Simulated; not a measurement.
# Rh2As2, r2SCAN: a self-consistent calculation at fixed positions

Program: an electronic-structure code (development build), plane waves with its own PAW datasets. The cell is a known structure type with other elements put in, at an estimated volume. It was generated, and needn't be a real material.

## Input

Lengths are in Å, energies in eV and positions fractional. Keys for the starting density, mixing and convergence are left out.

```yaml
crystal:
  lattice:
    - [3.69095461, 0.0, 0.0]
    - [-1.84547681, 3.19646173, 0.0]
    - [0.0, 0.0, 5.10548991]
  atoms:
    - { symbol: Rh, position: [0.0, 0.0, 0.0] }
    - { symbol: Rh, position: [0.0, 0.0, 0.5] }
    - { symbol: As, position: [0.33333, 0.66667, 0.25] }
    - { symbol: As, position: [0.66666, 0.33333, 0.75] }
kpoints:
  mp_grid: { grid: [6, 6, 4], shift: [0.0, 0.0, 0.0] }
magnetization:
  spin_polarized: false
scf:
  occupations: { method: fermi_dirac }
  lower_state_search: "off"
hamiltonian:
  pseudopotentials: { kind: paw }
  xc: r2scan
basis:
  ecutwfc: 500
```

## Result

- Free energy: -22561.1676 eV per cell, -5640.2919 eV per atom (its zero depends on the PAW datasets)
- Energy extrapolated to zero smearing: -22561.1351 eV per cell
- Valence electrons: 64
- k-points at the start of the run: 21
- Spin: not polarised

Electrons near each atom are the smooth valence density's integral over a sphere (radii in Å: Rh 1.40, As 1.40). The spheres may overlap, only waves up to 11 Å⁻¹ are summed, and the values aren't ionic charges.

| Atom | Electrons |
|---|---|
| Rh 1 | 16.77 |
| Rh 2 | 16.77 |
| As 3 | 14.45 |
| As 4 | 14.45 |

Long-wave Fourier components of the smooth valence density, as the integral over the cell of the density times exp(-iG·r), in electrons:

| h k l | d, Å | Re | Im |
|---|---|---|---|
| 1 0 0 | 3.196 | 12.1 | 0.00 |
| 0 1 0 | 3.196 | 12.1 | 0.00 |
| 1 -1 0 | 3.196 | 12.1 | 0.00 |
| 0 1 1 | 2.709 | 16.2 | 0.00 |
| 0 1 -1 | 2.709 | -16.2 | 0.00 |
| 1 0 1 | 2.709 | -16.2 | 0.00 |
| 1 0 -1 | 2.709 | 16.2 | 0.00 |
| 1 -1 1 | 2.709 | 16.2 | 0.00 |
| 1 -1 -1 | 2.709 | -16.2 | 0.00 |
| 0 0 2 | 2.553 | 0.62 | 0.00 |
| 0 1 2 | 1.995 | 20.4 | 0.00 |
| 0 1 -2 | 1.995 | 20.4 | 0.00 |
| 1 0 2 | 1.995 | 20.4 | 0.00 |
| 1 0 -2 | 1.995 | 20.4 | 0.00 |

This state isn't known to be the ground state.
